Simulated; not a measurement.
# H4Tm2Fe2, PBE +U: a self-consistent calculation at fixed positions

Program: an electronic-structure code (development build), plane waves with its own PAW datasets. The cell is a known structure type with other elements put in, then strained and with its atoms displaced. It was generated, and needn't be a real material.

## Input

Lengths are in Å, energies in eV and positions fractional. Keys for the starting density, mixing and convergence are left out.

```yaml
crystal:
  lattice:
    - [4.917791, -0.030196, 0.052339]
    - [-0.632076, 4.98271, -0.088426]
    - [0.031517, -0.049881, 3.027647]
  atoms:
    - { symbol: H, position: [0.995898, 0.008115, 0.983207] }
    - { symbol: Tm, position: [0.284322, 0.212203, 0.516254] }
    - { symbol: Tm, position: [0.71382, 0.753762, 0.424733] }
    - { symbol: H, position: [0.524278, 0.995433, 0.013239] }
    - { symbol: H, position: [0.013323, 0.497224, 0.492378] }
    - { symbol: H, position: [0.483127, 0.495028, 0.994826] }
    - { symbol: Fe, position: [0.182943, 0.754178, 0.96157] }
    - { symbol: Fe, position: [0.794863, 0.262, 0.058495] }
kpoints:
  mp_grid: { grid: [4, 4, 6], shift: [0.0, 0.5, 0.5] }
magnetization:
  spin_polarized: true
scf:
  occupations: { method: cold, width: 0.0523 }
hamiltonian:
  pseudopotentials: { kind: paw }
  xc: pbe
  hubbard:
    projectors: all-electron-ortho-atomic
    sites:
      - { species: Fe, l: d, u_eff: 5.74 }
      - { species: Tm, l: f, u_eff: 2.02 }
basis:
  ecutwfc: 420
```

## Result

- Free energy: -34840.9851 eV per cell, -4355.1231 eV per atom (its zero depends on the PAW datasets)
- Energy extrapolated to zero smearing: -34840.9848 eV per cell
- Valence electrons: 82
- k-points at the start of the run: 48
- Spin: collinear
- Total spin moment of the cell: about 7.8 μB

Electrons near each atom are the smooth valence density's integral over a sphere (radii in Å: H 0.66, Tm 1.40, Fe 1.40). The spheres may overlap, only waves up to 11 Å⁻¹ are summed, and the values aren't ionic charges. The spin moments are the program's own, from other spheres that don't overlap.

| Atom | Electrons | Spin moment, μB |
|---|---|---|
| H 1 | 0.77 | 0.00 |
| Tm 2 | 21.28 | 1.20 |
| Tm 3 | 21.32 | 1.21 |
| H 4 | 0.74 | 0.00 |
| H 5 | 0.67 | -0.01 |
| H 6 | 0.71 | 0.01 |
| Fe 7 | 15.81 | 2.17 |
| Fe 8 | 15.80 | 2.22 |

Long-wave Fourier components of the smooth valence density, as its integral over the cell times exp(-iG·r), in electrons:

| h k l | d, Å | Re | Im |
|---|---|---|---|
| 0 1 0 | 4.977 | 4.38 | 0.52 |
| 1 0 0 | 4.874 | 1.03 | 0.62 |
| 1 -1 0 | 3.736 | 9.05 | -5.95 |
| 1 1 0 | 3.274 | -10.4 | -3.08 |
| 0 0 1 | 3.026 | -6.63 | -7.05 |
| 0 1 -1 | 2.624 | -4.73 | 0.98 |
| 1 0 1 | 2.590 | 25.4 | 2.94 |
| 1 0 -1 | 2.552 | -2.12 | 0.49 |
| 0 1 1 | 2.549 | -1.17 | 2.05 |
| 0 2 0 | 2.488 | -44.3 | -3.63 |
| 2 0 0 | 2.437 | -37.7 | -2.54 |
| 1 -1 1 | 2.396 | -36.5 | -2.47 |
| 1 -2 0 | 2.345 | 6.39 | -3.44 |
| 2 -1 0 | 2.312 | -26.0 | -1.05 |

This state isn't known to be the ground state. An open f shell has many self-consistent states, and a run often ends in a higher one.
